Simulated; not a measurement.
# CsTa3O10Ca2, r2SCAN: a self-consistent calculation at fixed positions

Program: an electronic-structure code (development build), plane waves with its own PAW datasets. The cell is disordered. It was generated, and needn't be a real material.

## Input

Lengths are in Å, energies in eV and positions fractional. Keys for the starting density, mixing and convergence are left out.

```yaml
crystal:
  lattice:
    - [7.148063, 0.647435, -0.146339]
    - [0.672801, 6.357747, 1.3761]
    - [-0.213411, 1.209702, 5.868476]
  atoms:
    - { symbol: Cs, position: [0.959736, 0.774206, 0.989015] }
    - { symbol: Ta, position: [0.769747, 0.271314, 0.270878] }
    - { symbol: Ta, position: [0.39012, 0.359944, 0.464613] }
    - { symbol: Ta, position: [0.415486, 0.892179, 0.890241] }
    - { symbol: O, position: [0.031122, 0.903435, 0.420491] }
    - { symbol: O, position: [0.155042, 0.069155, 0.196598] }
    - { symbol: O, position: [0.643144, 0.025394, 0.616039] }
    - { symbol: O, position: [0.202733, 0.027203, 0.511639] }
    - { symbol: O, position: [0.081685, 0.233001, 0.656636] }
    - { symbol: O, position: [0.901775, 0.388944, 0.889033] }
    - { symbol: O, position: [0.695766, 0.184999, 0.929286] }
    - { symbol: O, position: [0.404588, 0.999163, 0.229187] }
    - { symbol: Ca, position: [0.385486, 0.411151, 0.941481] }
    - { symbol: Ca, position: [0.663827, 0.673056, 0.468529] }
    - { symbol: O, position: [0.83919, 0.263615, 0.6934] }
    - { symbol: O, position: [0.087097, 0.311849, 0.342436] }
kpoints:
  mp_grid: { grid: [3, 3, 4], shift: [0.0, 0.5, 0.5] }
magnetization:
  spin_polarized: false
scf:
  occupations: { method: fermi_dirac }
  lower_state_search: "off"
hamiltonian:
  pseudopotentials: { kind: paw }
  xc: r2scan
basis:
  ecutwfc: 500
```

## Result

- Free energy: -44815.2438 eV per cell, -2800.9527 eV per atom (its zero depends on the PAW datasets)
- Energy extrapolated to zero smearing: -44815.0333 eV per cell
- Valence electrons: 128
- k-points at the start of the run: 18
- Spin: not polarised

Electrons near each atom are the smooth valence density's integral over a sphere (radii in Å: Cs 1.40, Ta 1.40, O 0.95, Ca 1.40). The spheres may overlap, only waves up to 11 Å⁻¹ are summed, and the values aren't ionic charges.

| Atom | Electrons |
|---|---|
| Cs 1 | 6.75 |
| Ta 2 | 10.65 |
| Ta 3 | 10.87 |
| Ta 4 | 10.69 |
| O 5 | 5.42 |
| O 6 | 5.35 |
| O 7 | 5.54 |
| O 8 | 5.44 |
| O 9 | 5.40 |
| O 10 | 5.43 |
| O 11 | 5.49 |
| O 12 | 5.49 |
| Ca 13 | 8.57 |
| Ca 14 | 8.42 |
| O 15 | 5.44 |
| O 16 | 5.50 |

Long-wave Fourier components of the smooth valence density, as its integral over the cell times exp(-iG·r), in electrons:

| h k l | d, Å | Re | Im |
|---|---|---|---|
| 1 0 0 | 7.000 | -3.37 | -0.39 |
| 0 1 0 | 5.853 | 12.3 | -28.3 |
| 0 0 1 | 5.457 | -7.99 | -2.21 |
| 0 1 1 | 5.204 | -3.87 | 5.22 |
| 1 1 0 | 5.069 | 3.54 | -14.7 |
| 1 0 -1 | 4.587 | 1.69 | 4.51 |
| 1 1 1 | 4.339 | 0.29 | 1.77 |
| 1 -1 0 | 4.073 | -1.60 | -1.54 |
| 1 0 1 | 4.067 | -8.05 | -2.38 |
| 1 -1 -1 | 4.031 | -10.4 | 6.99 |
| 2 0 0 | 3.500 | -0.40 | 7.01 |
| 0 1 -1 | 3.359 | -1.29 | 6.15 |
| 2 1 0 | 3.344 | 3.62 | -1.76 |
| 1 1 -1 | 3.299 | 4.97 | 6.42 |

This state isn't known to be the ground state.
